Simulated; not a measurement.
# Br8Be3, r2SCAN: a self-consistent calculation at fixed positions

Program: an electronic-structure code (development build), plane waves with its own PAW datasets. The cell is a crystal's, with a point defect. It was generated, and needn't be a real material.

## Input

Lengths are in Å, energies in eV and positions fractional. Keys for the starting density, mixing and convergence are left out.

```yaml
crystal:
  lattice:
    - [2.848262, 5.309859, 8.499002]
    - [5.693494, -0.001015, 0.00165]
    - [2.844978, 5.310171, -2.832096]
  atoms:
    - { symbol: Br, position: [0.06533, 0.090654, 0.183729] }
    - { symbol: Br, position: [0.547025, 0.051929, 0.682636] }
    - { symbol: Br, position: [0.444035, 0.888903, 0.323117] }
    - { symbol: Br, position: [0.941578, 0.920677, 0.831638] }
    - { symbol: Br, position: [0.17506, 0.323079, 0.58479] }
    - { symbol: Br, position: [0.688919, 0.325403, 0.061295] }
    - { symbol: Br, position: [0.304838, 0.662342, 0.923641] }
    - { symbol: Br, position: [0.801412, 0.668742, 0.39372] }
    - { symbol: Be, position: [0.123572, 0.014351, 0.9016] }
    - { symbol: Be, position: [0.362182, 0.985972, 0.614212] }
    - { symbol: Be, position: [0.855556, 0.002197, 0.105293] }
kpoints:
  mp_grid: { grid: [2, 4, 3], shift: [0.5, 0.5, 0.0] }
magnetization:
  spin_polarized: false
scf:
  occupations: { method: fermi_dirac }
  lower_state_search: "off"
hamiltonian:
  pseudopotentials: { kind: paw }
  xc: r2scan
total_charge: 1
basis:
  ecutwfc: 500
```

## Result

- Free energy: -22631.0123 eV per cell, -2057.3648 eV per atom (its zero depends on the PAW datasets)
- Energy extrapolated to zero smearing: -22630.7671 eV per cell
- Valence electrons: 61
- k-points at the start of the run: 12
- Spin: not polarised

Electrons near each atom are the smooth valence density's integral over a sphere (radii in Å: Br 1.40, Be 1.31). The spheres may overlap, only waves up to 11 Å⁻¹ are summed, and the values aren't ionic charges.

| Atom | Electrons |
|---|---|
| Br 1 | 6.08 |
| Br 2 | 5.87 |
| Br 3 | 5.88 |
| Br 4 | 6.13 |
| Br 5 | 6.08 |
| Br 6 | 5.92 |
| Br 7 | 6.05 |
| Br 8 | 5.89 |
| Be 9 | 2.12 |
| Be 10 | 1.96 |
| Be 11 | 2.18 |

Long-wave Fourier components of the smooth valence density, as its integral over the cell times exp(-iG·r), in electrons:

| h k l | d, Å | Re | Im |
|---|---|---|---|
| 1 0 0 | 9.997 | 1.27 | -1.48 |
| 0 0 1 | 6.005 | 2.33 | 0.53 |
| 1 0 1 | 5.311 | 8.44 | 0.56 |
| 0 1 0 | 5.019 | 11.0 | 0.95 |
| 1 1 1 | 5.017 | 11.1 | 2.13 |
| 1 0 -1 | 4.999 | -0.91 | 1.83 |
| 2 0 0 | 4.999 | 0.26 | -0.14 |
| 1 1 0 | 4.949 | 0.27 | -3.08 |
| 0 1 1 | 4.946 | 1.70 | 0.81 |
| 2 1 1 | 4.131 | -1.06 | 0.95 |
| 1 -1 0 | 4.131 | 0.81 | 1.37 |
| 2 1 0 | 4.017 | 0.57 | 0.85 |
| 1 -1 -1 | 4.015 | 2.12 | 0.89 |
| 2 0 1 | 3.978 | -0.43 | 0.73 |

This state isn't known to be the ground state.
